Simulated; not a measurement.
# MnCd2Cr, PBE: a self-consistent calculation at fixed positions

Program: an electronic-structure code (development build), plane waves with its own PAW datasets. The cell is a known structure type with other elements put in, then strained and with its atoms displaced. It was generated, and needn't be a real material.

## Input

Lengths are in Å, energies in eV and positions fractional. Keys for the starting density, mixing and convergence are left out.

```yaml
crystal:
  lattice:
    - [0.004194, 3.049767, 2.995177]
    - [2.989899, -0.078643, 3.078014]
    - [2.893176, 3.035882, 0.01808]
  atoms:
    - { symbol: Mn, position: [0.992985, 0.014385, 0.986065] }
    - { symbol: Cd, position: [0.234909, 0.237527, 0.276467] }
    - { symbol: Cd, position: [0.730824, 0.747193, 0.763013] }
    - { symbol: Cr, position: [0.490001, 0.494907, 0.504696] }
kpoints:
  mp_grid: { grid: [5, 5, 5], shift: [0.5, 0.5, 0.5] }
magnetization:
  spin_polarized: false
scf:
  occupations: { method: gaussian, width: 0.2313 }
  lower_state_search: "off"
hamiltonian:
  pseudopotentials: { kind: paw }
  xc: pbe
basis:
  ecutwfc: 420
```

## Result

- Free energy: -23781.2292 eV per cell, -5945.3073 eV per atom (its zero depends on the PAW datasets)
- Energy extrapolated to zero smearing: -23781.1525 eV per cell
- Valence electrons: 69
- k-points at the start of the run: 63
- Spin: not polarised

Electrons near each atom are the smooth valence density's integral over a sphere (radii in Å: Mn 1.40, Cd 1.40, Cr 1.40). The spheres may overlap, only waves up to 11 Å⁻¹ are summed, and the values aren't ionic charges.

| Atom | Electrons |
|---|---|
| Mn 1 | 14.78 |
| Cd 2 | 19.35 |
| Cd 3 | 19.33 |
| Cr 4 | 13.57 |

Long-wave Fourier components of the smooth valence density, as its integral over the cell times exp(-iG·r), in electrons:

| h k l | d, Å | Re | Im |
|---|---|---|---|
| 0 1 0 | 3.581 | 1.93 | -1.34 |
| 1 1 1 | 3.460 | 1.81 | -0.18 |
| 1 0 0 | 3.452 | 0.70 | -0.19 |
| 0 0 1 | 3.428 | -0.20 | 1.46 |
| 1 0 1 | 3.080 | -7.25 | 2.17 |
| 1 1 0 | 3.026 | -6.83 | -3.80 |
| 0 1 1 | 2.937 | -6.88 | 2.02 |
| 0 1 -1 | 2.181 | 35.2 | 2.47 |
| 1 -1 0 | 2.159 | 35.1 | 2.49 |
| 1 2 1 | 2.144 | 34.9 | 1.88 |
| 2 1 1 | 2.137 | 34.6 | 4.33 |
| 1 1 2 | 2.094 | 33.9 | -0.53 |
| 1 0 -1 | 2.073 | 33.2 | 4.69 |
| 1 -1 1 | 1.879 | -0.77 | 1.63 |

This state isn't known to be the ground state.
